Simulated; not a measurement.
# F6KVRb2, a composed functional: a self-consistent calculation at fixed positions

Program: an electronic-structure code (development build), plane waves with its own PAW datasets. The cell is a known structure type with other elements put in, then strained and with its atoms displaced. It was generated, and needn't be a real material.

## Input

Lengths are in Å, energies in eV and positions fractional. Keys for the starting density, mixing and convergence are left out.

```yaml
crystal:
  lattice:
    - [0.002547, 4.347056, 4.347684]
    - [4.356328, -0.002857, 4.353088]
    - [4.357351, 4.353483, -0.00388]
  atoms:
    - { symbol: F, position: [0.760767, 0.23207, 0.224299] }
    - { symbol: F, position: [0.241592, 0.763115, 0.214555] }
    - { symbol: F, position: [0.231099, 0.772146, 0.794349] }
    - { symbol: F, position: [0.768009, 0.201569, 0.793764] }
    - { symbol: F, position: [0.237739, 0.243045, 0.770747] }
    - { symbol: F, position: [0.773622, 0.742645, 0.242846] }
    - { symbol: K, position: [0.463228, 0.505524, 0.497745] }
    - { symbol: V, position: [0.988096, 0.990047, 0.022205] }
    - { symbol: Rb, position: [0.243413, 0.259169, 0.256074] }
    - { symbol: Rb, position: [0.727187, 0.756084, 0.762721] }
kpoints:
  mp_grid: { grid: [4, 4, 4], shift: [0.5, 0.5, 0.5] }
magnetization:
  spin_polarized: false
scf:
  occupations: { method: fermi_dirac }
  lower_state_search: "off"
hamiltonian:
  pseudopotentials: { kind: paw }
  xc: { exchange: r2scan, correlation: pbe }
basis:
  ecutwfc: 500
```

## Result

- Free energy: -15885.2737 eV per cell, -1588.5274 eV per atom (its zero depends on the PAW datasets)
- Energy extrapolated to zero smearing: -15885.1012 eV per cell
- Valence electrons: 82
- k-points at the start of the run: 32
- Spin: not polarised

Electrons near each atom are the smooth valence density's integral over a sphere (radii in Å: F 0.96, K 1.40, V 1.40, Rb 1.40). The spheres may overlap, only waves up to 11 Å⁻¹ are summed, and the values aren't ionic charges.

| Atom | Electrons |
|---|---|
| F 1 | 6.77 |
| F 2 | 6.79 |
| F 3 | 6.77 |
| F 4 | 6.75 |
| F 5 | 6.76 |
| F 6 | 6.75 |
| K 7 | 8.13 |
| V 8 | 12.60 |
| Rb 9 | 7.46 |
| Rb 10 | 7.46 |

Long-wave Fourier components of the smooth valence density, as its integral over the cell times exp(-iG·r), in electrons:

| h k l | d, Å | Re | Im |
|---|---|---|---|
| 0 0 1 | 5.031 | 10.9 | -1.82 |
| 0 1 0 | 5.029 | 7.46 | 1.14 |
| 1 1 1 | 5.025 | 9.54 | -1.55 |
| 1 0 0 | 5.021 | 6.75 | -0.95 |
| 0 1 1 | 4.356 | 18.2 | 2.35 |
| 1 1 0 | 4.352 | 17.1 | 3.17 |
| 1 0 1 | 4.352 | 17.8 | -0.19 |
| 0 1 -1 | 3.081 | 11.9 | -0.36 |
| 1 1 2 | 3.080 | 12.8 | -0.76 |
| 1 2 1 | 3.079 | 11.4 | 3.23 |
| 1 0 -1 | 3.078 | 11.1 | 3.16 |
| 1 -1 0 | 3.077 | 11.4 | 2.87 |
| 2 1 1 | 3.074 | 10.6 | 3.77 |
| 0 1 2 | 2.627 | 2.00 | -0.73 |

This state isn't known to be the ground state.
